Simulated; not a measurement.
# LiRhO6, LDA: a self-consistent calculation at fixed positions

Program: an electronic-structure code (development build), plane waves with its own PAW datasets. The cell is a known structure type with other elements put in, at an estimated volume. It was generated, and needn't be a real material.

## Input

Lengths are in Å, energies in eV and positions fractional. Keys for the starting density, mixing and convergence are left out.

```yaml
crystal:
  lattice:
    - [2.33035597, 4.03629141, 0.0]
    - [-2.33035597, 4.03629141, 0.0]
    - [0.0, -2.69086094, 4.19597551]
  atoms:
    - { symbol: Li, position: [0.5, 0.5, 0.5] }
    - { symbol: Rh, position: [0.0, 0.0, 0.0] }
    - { symbol: O, position: [0.2352, 0.8902, 0.7615] }
    - { symbol: O, position: [0.6361, 0.2352, 0.7615] }
    - { symbol: O, position: [0.8902, 0.6361, 0.7615] }
    - { symbol: O, position: [0.7648, 0.1098, 0.2385] }
    - { symbol: O, position: [0.3639, 0.7648, 0.2385] }
    - { symbol: O, position: [0.1098, 0.3639, 0.2385] }
kpoints:
  mp_grid: { grid: [5, 5, 4], shift: [0.5, 0.5, 0.0] }
magnetization:
  spin_polarized: false
scf:
  occupations: { method: fermi_dirac }
  lower_state_search: "off"
hamiltonian:
  pseudopotentials: { kind: paw }
  xc: lda
basis:
  ecutwfc: 420
```

## Result

- Free energy: -9793.5969 eV per cell, -1224.1996 eV per atom (its zero depends on the PAW datasets)
- Energy extrapolated to zero smearing: -9793.4348 eV per cell
- Valence electrons: 56
- k-points at the start of the run: 51
- Spin: not polarised

Electrons near each atom are the smooth valence density's integral over a sphere (radii in Å: Li 1.40, Rh 1.40, O 0.95). The spheres may overlap, only waves up to 11 Å⁻¹ are summed, and the values aren't ionic charges.

| Atom | Electrons |
|---|---|
| Li 1 | 4.79 |
| Rh 2 | 19.93 |
| O 3 | 5.59 |
| O 4 | 5.59 |
| O 5 | 5.59 |
| O 6 | 5.59 |
| O 7 | 5.59 |
| O 8 | 5.59 |

Long-wave Fourier components of the smooth valence density, as its integral over the cell times exp(-iG·r), in electrons:

| h k l | d, Å | Re | Im |
|---|---|---|---|
| 0 0 1 | 4.196 | 12.6 | 0.00 |
| 0 1 0 | 3.844 | 12.0 | 0.00 |
| 1 0 0 | 3.844 | 12.0 | 0.00 |
| 1 1 -1 | 3.844 | 12.0 | 0.00 |
| 1 1 0 | 3.398 | 17.1 | 0.00 |
| 0 1 -1 | 3.398 | 17.1 | 0.00 |
| 1 0 -1 | 3.398 | 17.1 | 0.00 |
| 0 1 1 | 2.482 | 7.50 | 0.00 |
| 1 0 1 | 2.482 | 7.50 | 0.00 |
| 1 1 -2 | 2.482 | 7.50 | 0.00 |
| 1 2 -1 | 2.330 | -0.19 | 0.00 |
| 1 -1 0 | 2.330 | -0.19 | 0.00 |
| 2 1 -1 | 2.330 | -0.19 | 0.00 |
| 0 1 -2 | 2.136 | 4.68 | 0.00 |

This state isn't known to be the ground state.
